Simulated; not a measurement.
# O2S2La2Cu2, a composed functional: a self-consistent calculation at fixed positions

Program: an electronic-structure code (development build), plane waves with its own PAW datasets. The cell is strained, with displaced atoms. It was generated, and needn't be a real material.

## Input

Lengths are in Å, energies in eV and positions fractional. Keys for the starting density, mixing and convergence are left out.

```yaml
crystal:
  lattice:
    - [3.870375, -0.003254, -0.068761]
    - [-0.003254, 3.862169, -0.069657]
    - [-0.146554, -0.148463, 8.47115]
  atoms:
    - { symbol: O, position: [0.303419, 0.751613, 0.014532] }
    - { symbol: O, position: [0.700493, 0.209182, 0.991045] }
    - { symbol: S, position: [0.222628, 0.222655, 0.63983] }
    - { symbol: S, position: [0.788725, 0.785859, 0.319445] }
    - { symbol: La, position: [0.243344, 0.288534, 0.14858] }
    - { symbol: La, position: [0.797569, 0.746977, 0.862276] }
    - { symbol: Cu, position: [0.270289, 0.67831, 0.510074] }
    - { symbol: Cu, position: [0.755711, 0.302855, 0.47471] }
kpoints:
  mp_grid: { grid: [5, 5, 2], shift: [0.0, 0.0, 0.0] }
magnetization:
  spin_polarized: false
scf:
  occupations: { method: fermi_dirac }
  lower_state_search: "off"
hamiltonian:
  pseudopotentials: { kind: paw }
  xc: { exchange: r2scan, correlation: pbesol }
basis:
  ecutwfc: 500
```

## Result

- Free energy: -28790.2678 eV per cell, -3598.7835 eV per atom (its zero depends on the PAW datasets)
- Energy extrapolated to zero smearing: -28790.2678 eV per cell
- Valence electrons: 84
- k-points at the start of the run: 26
- Spin: not polarised

Electrons near each atom are the smooth valence density's integral over a sphere (radii in Å: O 0.95, S 1.32, La 1.40, Cu 1.40). The spheres may overlap, only waves up to 11 Å⁻¹ are summed, and the values aren't ionic charges.

| Atom | Electrons |
|---|---|
| O 1 | 5.86 |
| O 2 | 5.86 |
| S 3 | 5.65 |
| S 4 | 5.56 |
| La 5 | 8.40 |
| La 6 | 8.44 |
| Cu 7 | 18.93 |
| Cu 8 | 18.88 |

Long-wave Fourier components of the smooth valence density, as the integral over the cell of the density times exp(-iG·r), in electrons:

| h k l | d, Å | Re | Im |
|---|---|---|---|
| 0 0 1 | 8.463 | -18.6 | -3.11 |
| 0 0 2 | 4.232 | 36.3 | 1.98 |
| 1 0 0 | 3.869 | -1.27 | -0.14 |
| 0 1 0 | 3.860 | -10.9 | -0.44 |
| 1 0 -1 | 3.566 | -1.75 | 0.42 |
| 0 1 -1 | 3.560 | 16.5 | 0.70 |
| 1 0 1 | 3.473 | -0.89 | 1.45 |
| 0 1 1 | 3.466 | 6.88 | 2.86 |
| 1 0 -2 | 2.906 | 14.3 | -2.48 |
| 0 1 -2 | 2.904 | -5.27 | -0.86 |
| 0 0 3 | 2.821 | -20.1 | -1.80 |
| 1 0 2 | 2.807 | -23.0 | 0.50 |
| 0 1 2 | 2.803 | -13.3 | -0.37 |
| 1 -1 0 | 2.736 | -22.4 | 4.55 |

This state isn't known to be the ground state.
